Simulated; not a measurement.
# ZrTe4Co2Cs2, PBE: a self-consistent calculation at fixed positions

Program: an electronic-structure code (development build), plane waves with its own PAW datasets. The cell is a known structure type with other elements put in, at an estimated volume. It was generated, and needn't be a real material.

## Input

Lengths are in Å, energies in eV and positions fractional. Keys for the starting density, mixing and convergence are left out.

```yaml
crystal:
  lattice:
    - [6.333143, 0.0, 0.0]
    - [3.166571, -7.378286, 0.0]
    - [0.0, 0.0, -6.342874]
  atoms:
    - { symbol: Zr, position: [0.0, 0.0, 0.0] }
    - { symbol: Te, position: [0.13618, 0.21242, 0.24098] }
    - { symbol: Te, position: [0.86382, 0.78758, 0.24098] }
    - { symbol: Te, position: [0.3486, 0.78758, 0.75902] }
    - { symbol: Te, position: [0.6514, 0.21242, 0.75902] }
    - { symbol: Co, position: [0.0, 0.0, 0.5] }
    - { symbol: Co, position: [0.5, 0.0, 0.0] }
    - { symbol: Cs, position: [0.5, 0.5, 0.2603] }
    - { symbol: Cs, position: [0.0, 0.5, 0.7397] }
kpoints:
  mp_grid: { grid: [3, 3, 3], shift: [0.0, 0.5, 0.0] }
magnetization:
  spin_polarized: false
scf:
  occupations: { method: methfessel_paxton, width: 0.1281 }
  lower_state_search: "off"
hamiltonian:
  pseudopotentials: { kind: paw }
  xc: pbe
basis:
  ecutwfc: 420
```

## Result

- Free energy: -53701.1277 eV per cell, -5966.7920 eV per atom (its zero depends on the PAW datasets)
- Energy extrapolated to zero smearing: -53701.1235 eV per cell
- Valence electrons: 128
- k-points at the start of the run: 8
- Spin: not polarised

Electrons near each atom are the smooth valence density's integral over a sphere (radii in Å: Zr 1.40, Te 1.40, Co 1.39, Cs 1.40). The spheres may overlap, only waves up to 11 Å⁻¹ are summed, and the values aren't ionic charges.

| Atom | Electrons |
|---|---|
| Zr 1 | 10.25 |
| Te 2 | 14.20 |
| Te 3 | 14.20 |
| Te 4 | 14.20 |
| Te 5 | 14.20 |
| Co 6 | 16.24 |
| Co 7 | 16.26 |
| Cs 8 | 6.71 |
| Cs 9 | 6.71 |

Long-wave Fourier components of the smooth valence density, as its integral over the cell times exp(-iG·r), in electrons:

| h k l | d, Å | Re | Im |
|---|---|---|---|
| 0 1 0 | 7.378 | 41.7 | 0.00 |
| 0 0 1 | 6.343 | 12.2 | 0.00 |
| 1 0 0 | 5.820 | 11.7 | 0.00 |
| 1 1 0 | 5.820 | 11.7 | 0.00 |
| 0 1 1 | 4.810 | 10.1 | 0.00 |
| 0 1 -1 | 4.810 | 10.1 | 0.00 |
| 1 0 1 | 4.288 | -20.6 | -19.7 |
| 1 0 -1 | 4.288 | -20.6 | 19.7 |
| 1 1 1 | 4.288 | -20.6 | 19.7 |
| 1 1 -1 | 4.288 | -20.6 | -19.7 |
| 1 2 0 | 3.885 | 6.60 | 0.00 |
| 1 -1 0 | 3.885 | 6.60 | 0.00 |
| 0 2 0 | 3.689 | 3.88 | 0.00 |
| 1 2 1 | 3.313 | -19.9 | 44.0 |

This state isn't known to be the ground state.
